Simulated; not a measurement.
# LaScO2, PBE: a self-consistent calculation at fixed positions

Program: an electronic-structure code (development build), plane waves with its own PAW datasets. The cell is a known structure type with other elements put in, then strained and with its atoms displaced. It was generated, and needn't be a real material.

## Input

Lengths are in Å, energies in eV and positions fractional. Keys for the starting density, mixing and convergence are left out.

```yaml
crystal:
  lattice:
    - [3.37232, 0.002394, 0.002642]
    - [-1.684086, 2.921611, -0.002372]
    - [0.003143, -1.950614, 5.782298]
  atoms:
    - { symbol: La, position: [0.530216, 0.988695, 0.485124] }
    - { symbol: Sc, position: [0.988994, 0.986892, 0.986808] }
    - { symbol: O, position: [0.236755, 0.527917, 0.782043] }
    - { symbol: O, position: [0.784094, 0.543088, 0.210021] }
kpoints:
  mp_grid: { grid: [6, 6, 3], shift: [0.5, 0.0, 0.0] }
magnetization:
  spin_polarized: false
scf:
  occupations: { method: fermi_dirac }
  lower_state_search: "off"
hamiltonian:
  pseudopotentials: { kind: paw }
  xc: pbe
basis:
  ecutwfc: 420
```

## Result

- Free energy: -9526.8897 eV per cell, -2381.7224 eV per atom (its zero depends on the PAW datasets)
- Energy extrapolated to zero smearing: -9526.8590 eV per cell
- Valence electrons: 34
- k-points at the start of the run: 54
- Spin: not polarised

Electrons near each atom are the smooth valence density's integral over a sphere (radii in Å: La 1.40, Sc 1.40, O 0.95). The spheres may overlap, only waves up to 11 Å⁻¹ are summed, and the values aren't ionic charges.

| Atom | Electrons |
|---|---|
| La 1 | 8.50 |
| Sc 2 | 9.71 |
| O 3 | 5.67 |
| O 4 | 5.68 |

Long-wave Fourier components of the smooth valence density, as its integral over the cell times exp(-iG·r), in electrons:

| h k l | d, Å | Re | Im |
|---|---|---|---|
| 0 0 1 | 5.782 | 3.48 | 0.06 |
| 0 0 2 | 2.891 | 1.95 | 1.34 |
| 1 0 0 | 2.883 | 3.76 | 1.05 |
| 0 1 -1 | 2.882 | 0.10 | 0.68 |
| 1 -1 0 | 2.878 | 1.66 | 0.73 |
| 0 1 0 | 2.769 | 1.08 | 2.63 |
| 1 0 -1 | 2.769 | 1.41 | -0.34 |
| 1 -1 1 | 2.768 | 1.04 | -1.71 |
| 1 0 1 | 2.425 | 15.3 | 0.24 |
| 0 1 -2 | 2.424 | 14.1 | -2.53 |
| 1 -1 -1 | 2.420 | 14.7 | -0.42 |
| 1 -1 2 | 2.236 | 0.21 | 0.37 |
| 0 1 1 | 2.234 | 1.38 | 0.71 |
| 1 0 -2 | 2.234 | -1.19 | 0.77 |

This state isn't known to be the ground state.
